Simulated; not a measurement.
# BaGd2CuO5, revPBE: a self-consistent calculation at fixed positions

Program: an electronic-structure code (development build), plane waves with its own PAW datasets. The cell is a known structure type with other elements put in, at an estimated volume. It was generated, and needn't be a real material.

## Input

Lengths are in Å, energies in eV and positions fractional. Keys for the starting density, mixing and convergence are left out.

```yaml
crystal:
  lattice:
    - [0.0, 5.8380832, 0.0]
    - [3.81672473, 0.0, 0.0]
    - [1.90836286, 2.9190421, -5.75134638]
  atoms:
    - { symbol: Ba, position: [0.0, 0.0, 0.0] }
    - { symbol: Gd, position: [0.7032, 0.2032, 0.5936] }
    - { symbol: Gd, position: [0.2968, 0.7968, 0.4064] }
    - { symbol: Cu, position: [0.5, 0.5, 0.0] }
    - { symbol: O, position: [0.112, 0.352, 0.296] }
    - { symbol: O, position: [0.592, 0.352, 0.296] }
    - { symbol: O, position: [0.888, 0.648, 0.704] }
    - { symbol: O, position: [0.408, 0.648, 0.704] }
    - { symbol: O, position: [0.5, 0.0, 0.0] }
kpoints:
  mp_grid: { grid: [4, 5, 3], shift: [0.0, 0.0, 0.0] }
magnetization:
  spin_polarized: false
scf:
  occupations: { method: fermi_dirac }
  lower_state_search: "off"
hamiltonian:
  pseudopotentials: { kind: paw }
  xc: revpbe
basis:
  ecutwfc: 420
```

## Result

- Free energy: -34104.2035 eV per cell, -3789.3559 eV per atom (its zero depends on the PAW datasets)
- Energy extrapolated to zero smearing: -34103.4321 eV per cell
- Valence electrons: 95
- k-points at the start of the run: 31
- Spin: not polarised

Electrons near each atom are the smooth valence density's integral over a sphere (radii in Å: Ba 1.40, Gd 1.40, Cu 1.40, O 0.95). The spheres may overlap, only waves up to 11 Å⁻¹ are summed, and the values aren't ionic charges.

| Atom | Electrons |
|---|---|
| Ba 1 | 7.36 |
| Gd 2 | 15.95 |
| Gd 3 | 15.95 |
| Cu 4 | 19.02 |
| O 5 | 5.64 |
| O 6 | 5.64 |
| O 7 | 5.64 |
| O 8 | 5.64 |
| O 9 | 5.74 |

Long-wave Fourier components of the smooth valence density, as its integral over the cell times exp(-iG·r), in electrons:

| h k l | d, Å | Re | Im |
|---|---|---|---|
| 0 0 1 | 5.751 | -1.32 | 0.00 |
| 1 0 0 | 5.206 | -25.3 | 0.00 |
| 1 0 1 | 5.206 | -25.3 | 0.00 |
| 0 1 0 | 3.623 | -11.0 | 0.00 |
| 0 1 1 | 3.623 | -11.0 | 0.00 |
| 1 0 2 | 3.205 | 2.57 | 0.00 |
| 1 0 -1 | 3.205 | 2.57 | 0.00 |
| 1 -1 0 | 3.195 | -7.10 | 0.00 |
| 1 1 1 | 3.195 | -7.10 | 0.00 |
| 2 0 1 | 2.919 | 24.8 | 0.00 |
| 0 0 2 | 2.876 | 14.8 | 0.00 |
| 1 1 0 | 2.793 | 28.9 | 0.00 |
| 1 -1 1 | 2.793 | 28.9 | 0.00 |
| 1 1 2 | 2.793 | 28.9 | 0.00 |

This state isn't known to be the ground state.
